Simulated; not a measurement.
# I2O2Br2, HSE06: a self-consistent calculation at fixed positions

Program: an electronic-structure code (development build), plane waves with its own PAW datasets. The cell is strained, with displaced atoms. It was generated, and needn't be a real material.

## Input

Lengths are in Å, energies in eV and positions fractional. Keys for the starting density, mixing and convergence are left out.

```yaml
crystal:
  lattice:
    - [4.114366, -0.11097, 0.128824]
    - [-0.098966, 3.542837, 0.105842]
    - [0.275179, 0.253511, 8.352095]
  atoms:
    - { symbol: I, position: [0.041875, 0.532157, 0.082535] }
    - { symbol: I, position: [0.474114, 0.07053, 0.866576] }
    - { symbol: O, position: [0.044538, 0.997502, 0.997537] }
    - { symbol: O, position: [0.486685, 0.550614, 0.017616] }
    - { symbol: Br, position: [0.993074, 0.988061, 0.31266] }
    - { symbol: Br, position: [0.515264, 0.453657, 0.678065] }
kpoints:
  mp_grid: { grid: [3, 3, 1], shift: [0, 0, 0] }
magnetization:
  spin_polarized: false
scf:
  occupations: { method: gaussian, width: 0.1151 }
hamiltonian:
  pseudopotentials: { kind: paw }
  xc: hse06
basis:
  ecutwfc: 420
```

## Result

The hybrid ran on the mesh above. Its free energy and density were then corrected to a 5×5×2 mesh, by adding the change that a PBE run showed between the two meshes.

- Free energy: -21721.8605 eV per cell, -3620.3101 eV per atom (its zero depends on the PAW datasets)
- Valence electrons: 60
- k-points at the start of the run: 5
- Spin: not polarised

Electrons near each atom are the smooth valence density's integral over a sphere (radii in Å: I 1.40, O 0.95, Br 1.40). The spheres may overlap, only waves up to 11 Å⁻¹ are summed, and the values aren't ionic charges.

| Atom | Electrons |
|---|---|
| I 1 | 16.14 |
| I 2 | 15.94 |
| O 3 | 6.10 |
| O 4 | 5.89 |
| Br 5 | 6.25 |
| Br 6 | 6.76 |

Long-wave Fourier components of the smooth valence density, as its integral over the cell times exp(-iG·r), in electrons:

| h k l | d, Å | Re | Im |
|---|---|---|---|
| 0 0 1 | 8.327 | 30.3 | 3.09 |
| 0 0 2 | 4.164 | 9.23 | 0.67 |
| 1 0 0 | 4.103 | -0.34 | -6.38 |
| 1 0 1 | 3.782 | 1.80 | -26.8 |
| 1 0 -1 | 3.587 | 2.27 | 14.4 |
| 0 1 0 | 3.534 | -0.32 | -1.77 |
| 0 1 1 | 3.329 | 3.45 | 7.76 |
| 0 1 -1 | 3.182 | -7.74 | -6.51 |
| 1 0 2 | 3.025 | 5.18 | -15.7 |
| 1 0 -2 | 2.829 | 6.03 | 9.67 |
| 0 1 2 | 2.782 | -0.43 | 23.9 |
| 0 0 3 | 2.776 | 5.36 | -4.53 |
| 1 -1 0 | 2.757 | -4.57 | -5.34 |
| 1 -1 -1 | 2.621 | -11.6 | -0.46 |

This state isn't known to be the ground state.
